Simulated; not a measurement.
# AgPdGa, PBE: a self-consistent calculation at fixed positions

Program: an electronic-structure code (development build), plane waves with its own PAW datasets. The cell is a known structure type with other elements put in, then strained and with its atoms displaced. It was generated, and needn't be a real material.

## Input

Lengths are in Å, energies in eV and positions fractional. Keys for the starting density, mixing and convergence are left out.

```yaml
crystal:
  lattice:
    - [-0.016488, 3.037413, 3.05005]
    - [3.060513, -0.006644, 3.040205]
    - [3.069761, 3.036817, -0.015892]
  atoms:
    - { symbol: Ag, position: [0.260825, 0.181409, 0.316232] }
    - { symbol: Pd, position: [0.013794, 0.994181, 0.974471] }
    - { symbol: Ga, position: [0.478125, 0.453085, 0.501618] }
kpoints:
  mp_grid: { grid: [5, 5, 5], shift: [0.0, 0.5, 0.5] }
magnetization:
  spin_polarized: false
scf:
  occupations: { method: gaussian, width: 0.0469 }
  lower_state_search: "off"
hamiltonian:
  pseudopotentials: { kind: paw }
  xc: pbe
basis:
  ecutwfc: 420
```

## Result

- Free energy: -18345.5220 eV per cell, -6115.1740 eV per atom (its zero depends on the PAW datasets)
- Energy extrapolated to zero smearing: -18345.5214 eV per cell
- Valence electrons: 50
- k-points at the start of the run: 63
- Spin: not polarised

Electrons near each atom are the smooth valence density's integral over a sphere (radii in Å: Ag 1.40, Pd 1.40, Ga 1.40). The spheres may overlap, only waves up to 11 Å⁻¹ are summed, and the values aren't ionic charges.

| Atom | Electrons |
|---|---|
| Ag 1 | 18.41 |
| Pd 2 | 17.33 |
| Ga 3 | 11.92 |

Long-wave Fourier components of the smooth valence density, as its integral over the cell times exp(-iG·r), in electrons:

| h k l | d, Å | Re | Im |
|---|---|---|---|
| 1 0 0 | 3.538 | 2.36 | -16.4 |
| 0 0 1 | 3.538 | -2.56 | -10.6 |
| 0 1 0 | 3.523 | 9.50 | -15.0 |
| 1 1 1 | 3.513 | 4.81 | 11.3 |
| 0 1 1 | 3.073 | 7.58 | 4.71 |
| 1 1 0 | 3.053 | 8.14 | -1.33 |
| 1 0 1 | 3.040 | 9.50 | 7.98 |
| 1 0 -1 | 2.175 | 24.1 | 2.20 |
| 1 -1 0 | 2.164 | 23.6 | -6.58 |
| 1 1 2 | 2.159 | 22.9 | 0.99 |
| 1 2 1 | 2.157 | 22.2 | 9.39 |
| 0 1 -1 | 2.156 | 21.3 | 8.05 |
| 2 1 1 | 2.152 | 23.5 | 2.96 |
| 1 -1 -1 | 1.855 | 0.43 | 6.50 |

This state isn't known to be the ground state.
